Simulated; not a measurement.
# Tl2S4Cr2, LDA: a self-consistent calculation at fixed positions

Program: an electronic-structure code (development build), plane waves with its own PAW datasets. The cell is strained, with displaced atoms. It was generated, and needn't be a real material.

## Input

Lengths are in Å, energies in eV and positions fractional. Keys for the starting density, mixing and convergence are left out.

```yaml
crystal:
  lattice:
    - [5.288046, 3.059521, -0.013423]
    - [-1.7588, 3.052798, 0.002645]
    - [-1.777333, 1.013203, 7.303912]
  atoms:
    - { symbol: Tl, position: [0.068398, 0.734377, 0.496667] }
    - { symbol: Tl, position: [0.58615, 0.262012, 0.518602] }
    - { symbol: S, position: [0.188803, 0.429474, 0.169286] }
    - { symbol: S, position: [0.709318, 0.943592, 0.152853] }
    - { symbol: Cr, position: [0.990047, 0.994097, 0.978433] }
    - { symbol: Cr, position: [0.493802, 0.524042, 0.989924] }
    - { symbol: S, position: [0.289921, 0.097835, 0.83237] }
    - { symbol: S, position: [0.806008, 0.558032, 0.837711] }
kpoints:
  mp_grid: { grid: [3, 5, 3], shift: [0.5, 0.5, 0.5] }
magnetization:
  spin_polarized: false
scf:
  occupations: { method: fermi_dirac }
  lower_state_search: "off"
hamiltonian:
  pseudopotentials: { kind: paw }
  xc: lda
basis:
  ecutwfc: 420
```

## Result

- Free energy: -32419.9644 eV per cell, -4052.4956 eV per atom (its zero depends on the PAW datasets)
- Energy extrapolated to zero smearing: -32419.7769 eV per cell
- Valence electrons: 78
- k-points at the start of the run: 23
- Spin: not polarised

Electrons near each atom are the smooth valence density's integral over a sphere (radii in Å: Tl 1.40, S 1.32, Cr 1.40). The spheres may overlap, only waves up to 11 Å⁻¹ are summed, and the values aren't ionic charges.

| Atom | Electrons |
|---|---|
| Tl 1 | 11.20 |
| Tl 2 | 11.18 |
| S 3 | 5.29 |
| S 4 | 5.36 |
| Cr 5 | 13.87 |
| Cr 6 | 13.56 |
| S 7 | 5.44 |
| S 8 | 5.50 |

Long-wave Fourier components of the smooth valence density, as its integral over the cell times exp(-iG·r), in electrons:

| h k l | d, Å | Re | Im |
|---|---|---|---|
| 0 0 1 | 7.300 | 13.7 | 3.77 |
| 1 0 0 | 6.047 | 1.63 | 1.40 |
| 1 0 -1 | 5.021 | 0.39 | 0.37 |
| 1 0 1 | 4.362 | -0.84 | -0.61 |
| 0 0 2 | 3.650 | 30.3 | 2.42 |
| 0 1 1 | 3.426 | 2.71 | 1.99 |
| 0 1 0 | 3.424 | -1.50 | 0.93 |
| 1 0 -2 | 3.343 | -1.41 | -1.67 |
| 1 1 0 | 3.026 | 17.8 | 12.4 |
| 2 0 0 | 3.023 | 18.0 | -9.62 |
| 1 -1 -1 | 3.022 | 16.5 | 12.3 |
| 2 0 -1 | 2.946 | 11.1 | 10.9 |
| 1 0 2 | 2.945 | 1.02 | 4.31 |
| 1 1 1 | 2.942 | 14.4 | -9.81 |

This state isn't known to be the ground state.
